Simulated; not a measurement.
# Lu2, PBE: a self-consistent calculation at fixed positions

Program: an electronic-structure code (development build), plane waves with its own PAW datasets. The cell is strained, with displaced atoms. It was generated, and needn't be a real material.

## Input

Lengths are in Å, energies in eV and positions fractional. Keys for the starting density, mixing and convergence are left out.

```yaml
crystal:
  lattice:
    - [1.828083, 3.131605, -0.038205]
    - [-1.840722, 3.138902, -0.040282]
    - [0.003295, -0.071889, 5.71877]
  atoms:
    - { symbol: Lu, position: [0.260017, 0.424889, 0.280999] }
    - { symbol: Lu, position: [0.638786, 0.734468, 0.773156] }
kpoints:
  mp_grid: { grid: [6, 6, 3], shift: [0.0, 0.5, 0.5] }
magnetization:
  spin_polarized: false
scf:
  occupations: { method: fermi_dirac }
  lower_state_search: "off"
hamiltonian:
  pseudopotentials: { kind: paw }
  xc: pbe
basis:
  ecutwfc: 420
```

## Result

- Free energy: -29464.7830 eV per cell, -14732.3915 eV per atom (its zero depends on the PAW datasets)
- Energy extrapolated to zero smearing: -29464.7255 eV per cell
- Valence electrons: 50
- k-points at the start of the run: 54
- Spin: not polarised

Electrons near each atom are the smooth valence density's integral over a sphere (radii in Å: Lu 1.40). The spheres may overlap, only waves up to 11 Å⁻¹ are summed, and the values aren't ionic charges.

| Atom | Electrons |
|---|---|
| Lu 1 | 22.74 |
| Lu 2 | 22.74 |

Long-wave Fourier components of the smooth valence density, as its integral over the cell times exp(-iG·r), in electrons:

| h k l | d, Å | Re | Im |
|---|---|---|---|
| 0 0 1 | 5.717 | -1.08 | 0.18 |
| 0 1 0 | 3.172 | -17.4 | 9.54 |
| 1 0 0 | 3.161 | -12.4 | -4.10 |
| 1 1 0 | 3.135 | -19.2 | 3.55 |
| 0 0 2 | 2.859 | -31.3 | 11.1 |
| 0 1 -1 | 2.790 | 26.0 | -8.92 |
| 1 0 -1 | 2.780 | 27.0 | 14.3 |
| 1 1 -1 | 2.778 | -26.6 | 0.34 |
| 0 1 1 | 2.758 | -20.7 | 16.4 |
| 1 0 1 | 2.753 | -29.5 | -4.39 |
| 1 1 1 | 2.720 | 25.5 | -9.39 |
| 1 1 -2 | 2.139 | 15.9 | 2.53 |
| 0 1 -2 | 2.138 | 13.9 | -2.25 |
| 1 0 -2 | 2.133 | 6.97 | 5.38 |

This state isn't known to be the ground state.
